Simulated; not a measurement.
# La4Cu4Ga12, r2SCAN +U: a self-consistent calculation at fixed positions

Program: an electronic-structure code (development build), plane waves with its own PAW datasets. The cell is strained, with displaced atoms. It was generated, and needn't be a real material.

## Input

Lengths are in Å, energies in eV and positions fractional. Keys for the starting density, mixing and convergence are left out.

```yaml
crystal:
  lattice:
    - [2.153184, 2.231816, 5.445432]
    - [6.574818, -2.094018, -5.549187]
    - [2.348615, 6.481173, -5.437707]
  atoms:
    - { symbol: La, position: [0.677547, 0.468314, 0.925867] }
    - { symbol: La, position: [0.168133, 0.965875, 0.934568] }
    - { symbol: La, position: [0.912759, 0.217444, 0.429804] }
    - { symbol: La, position: [0.415031, 0.706775, 0.436372] }
    - { symbol: Cu, position: [0.396376, 0.121376, 0.235062] }
    - { symbol: Cu, position: [0.904255, 0.617278, 0.241623] }
    - { symbol: Cu, position: [0.145623, 0.370643, 0.734811] }
    - { symbol: Cu, position: [0.656287, 0.868385, 0.740613] }
    - { symbol: Ga, position: [0.352913, 0.031361, 0.558293] }
    - { symbol: Ga, position: [0.851471, 0.525776, 0.562639] }
    - { symbol: Ga, position: [0.11028, 0.276897, 0.056201] }
    - { symbol: Ga, position: [0.604137, 0.782987, 0.053392] }
    - { symbol: Ga, position: [0.467764, 0.406403, 0.306888] }
    - { symbol: Ga, position: [0.982791, 0.907282, 0.307043] }
    - { symbol: Ga, position: [0.733164, 0.162736, 0.805442] }
    - { symbol: Ga, position: [0.227555, 0.653107, 0.809334] }
    - { symbol: Ga, position: [0.442815, 0.313527, 0.626793] }
    - { symbol: Ga, position: [0.944498, 0.816423, 0.620693] }
    - { symbol: Ga, position: [0.684596, 0.05874, 0.127643] }
    - { symbol: Ga, position: [0.190752, 0.568043, 0.115611] }
kpoints:
  mp_grid: { grid: [3, 3, 3], shift: [0.5, 0.5, 0.0] }
magnetization:
  spin_polarized: false
scf:
  occupations: { method: gaussian, width: 0.099 }
  lower_state_search: "off"
hamiltonian:
  pseudopotentials: { kind: paw }
  xc: r2scan
  hubbard:
    projectors: all-electron-ortho-atomic
    sites: [{ species: Cu, l: d, u_eff: 4.2 }]
basis:
  ecutwfc: 500
```

## Result

- Free energy: -97075.4843 eV per cell, -4853.7742 eV per atom (its zero depends on the PAW datasets)
- Energy extrapolated to zero smearing: -97075.4659 eV per cell
- Valence electrons: 276
- k-points at the start of the run: 14
- Spin: not polarised

Electrons near each atom are the smooth valence density's integral over a sphere (radii in Å: La 1.40, Cu 1.40, Ga 1.40). The spheres may overlap, only waves up to 11 Å⁻¹ are summed, and the values aren't ionic charges.

| Atom | Electrons |
|---|---|
| La 1 | 8.12 |
| La 2 | 8.11 |
| La 3 | 8.10 |
| La 4 | 8.10 |
| Cu 5 | 18.60 |
| Cu 6 | 18.55 |
| Cu 7 | 18.63 |
| Cu 8 | 18.56 |
| Ga 9 | 12.03 |
| Ga 10 | 12.07 |
| Ga 11 | 12.02 |
| Ga 12 | 12.04 |
| Ga 13 | 12.03 |
| Ga 14 | 12.04 |
| Ga 15 | 12.05 |
| Ga 16 | 12.06 |
| Ga 17 | 12.24 |
| Ga 18 | 12.23 |
| Ga 19 | 12.20 |
| Ga 20 | 12.24 |

Eigenvalues of the Hubbard occupation matrices (for one spin):

- Cu 5 3d: 0.97 0.98 0.98 0.98 0.98
- Cu 6 3d: 0.98 0.98 0.98 0.98 0.98
- Cu 7 3d: 0.97 0.98 0.98 0.98 0.98
- Cu 8 3d: 0.98 0.98 0.98 0.98 0.98

Long-wave Fourier components of the smooth valence density, as its integral over the cell times exp(-iG·r), in electrons:

| h k l | d, Å | Re | Im |
|---|---|---|---|
| 0 0 1 | 7.995 | 0.30 | 1.32 |
| 0 1 0 | 7.608 | -0.85 | -0.56 |
| 0 1 1 | 6.979 | 1.04 | -0.79 |
| 1 0 0 | 5.809 | 1.67 | -1.30 |
| 1 -1 0 | 5.603 | -0.04 | -0.33 |
| 1 -1 -1 | 5.455 | 26.1 | 42.7 |
| 1 0 -1 | 4.779 | 1.69 | -1.47 |
| 0 1 -1 | 4.697 | 0.90 | 2.61 |
| 1 0 1 | 4.624 | -3.34 | -0.10 |
| 0 1 2 | 4.261 | -1.12 | 0.65 |
| 1 -2 -1 | 4.153 | -0.59 | 0.89 |
| 0 2 1 | 4.083 | -50.8 | -34.2 |
| 1 -1 1 | 4.036 | -48.4 | 30.8 |
| 1 1 0 | 4.017 | -47.5 | 32.2 |

This state isn't known to be the ground state.
